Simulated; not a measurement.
# Cl6Cr2Cs2, a composed functional: a self-consistent calculation at fixed positions

Program: an electronic-structure code (development build), plane waves with its own PAW datasets. The cell is disordered. It was generated, and needn't be a real material.

## Input

Lengths are in Å, energies in eV and positions fractional. Keys for the starting density, mixing and convergence are left out.

```yaml
crystal:
  lattice:
    - [6.250556, -0.35773, -0.241428]
    - [-0.044627, 6.132669, 1.018512]
    - [-0.359048, 0.95246, 8.390459]
  atoms:
    - { symbol: Cl, position: [0.010615, 0.581623, 0.092157] }
    - { symbol: Cl, position: [0.08188, 0.648055, 0.78919] }
    - { symbol: Cl, position: [0.11233, 0.28555, 0.562779] }
    - { symbol: Cl, position: [0.818642, 0.632272, 0.512912] }
    - { symbol: Cl, position: [0.376257, 0.560812, 0.63691] }
    - { symbol: Cl, position: [0.696429, 0.531769, 0.835166] }
    - { symbol: Cr, position: [0.273182, 0.763764, 0.309891] }
    - { symbol: Cr, position: [0.237265, 0.976124, 0.939541] }
    - { symbol: Cs, position: [0.61049, 0.080593, 0.619082] }
    - { symbol: Cs, position: [0.772245, 0.047995, 0.141488] }
kpoints:
  mp_grid: { grid: [3, 3, 3], shift: [0.0, 0.5, 0.0] }
magnetization:
  spin_polarized: false
scf:
  occupations: { method: gaussian, width: 0.1262 }
  lower_state_search: "off"
hamiltonian:
  pseudopotentials: { kind: paw }
  xc: { exchange: { slater: 0.6, pbe: 0.4 }, correlation: pbe }
basis:
  ecutwfc: 420
```

## Result

- Free energy: -24002.7501 eV per cell, -2400.2750 eV per atom (its zero depends on the PAW datasets)
- Energy extrapolated to zero smearing: -24002.6119 eV per cell
- Valence electrons: 88
- k-points at the start of the run: 14
- Spin: not polarised

Electrons near each atom are the smooth valence density's integral over a sphere (radii in Å: Cl 1.28, Cr 1.40, Cs 1.40). The spheres may overlap, only waves up to 11 Å⁻¹ are summed, and the values aren't ionic charges.

| Atom | Electrons |
|---|---|
| Cl 1 | 6.08 |
| Cl 2 | 6.08 |
| Cl 3 | 6.12 |
| Cl 4 | 6.10 |
| Cl 5 | 6.12 |
| Cl 6 | 6.12 |
| Cr 7 | 12.58 |
| Cr 8 | 12.62 |
| Cs 9 | 6.67 |
| Cs 10 | 6.67 |

Long-wave Fourier components of the smooth valence density, as its integral over the cell times exp(-iG·r), in electrons:

| h k l | d, Å | Re | Im |
|---|---|---|---|
| 0 0 1 | 8.108 | 0.17 | 7.99 |
| 1 0 0 | 6.234 | 7.09 | -14.0 |
| 0 1 0 | 5.972 | -0.07 | 18.7 |
| 0 1 1 | 5.580 | 18.6 | -5.67 |
| 1 0 -1 | 5.121 | 9.17 | -0.42 |
| 1 0 1 | 4.781 | 3.25 | -6.13 |
| 1 -1 0 | 4.420 | -18.1 | -8.74 |
| 1 -1 -1 | 4.366 | -10.3 | -25.3 |
| 0 1 -1 | 4.288 | 3.17 | 8.05 |
| 1 1 0 | 4.213 | 5.39 | -4.41 |
| 0 0 2 | 4.054 | 2.37 | -1.70 |
| 1 1 1 | 3.977 | 5.82 | -13.4 |
| 0 1 2 | 3.875 | -7.17 | -6.01 |
| 1 1 -1 | 3.538 | 0.30 | 1.78 |

This state isn't known to be the ground state.
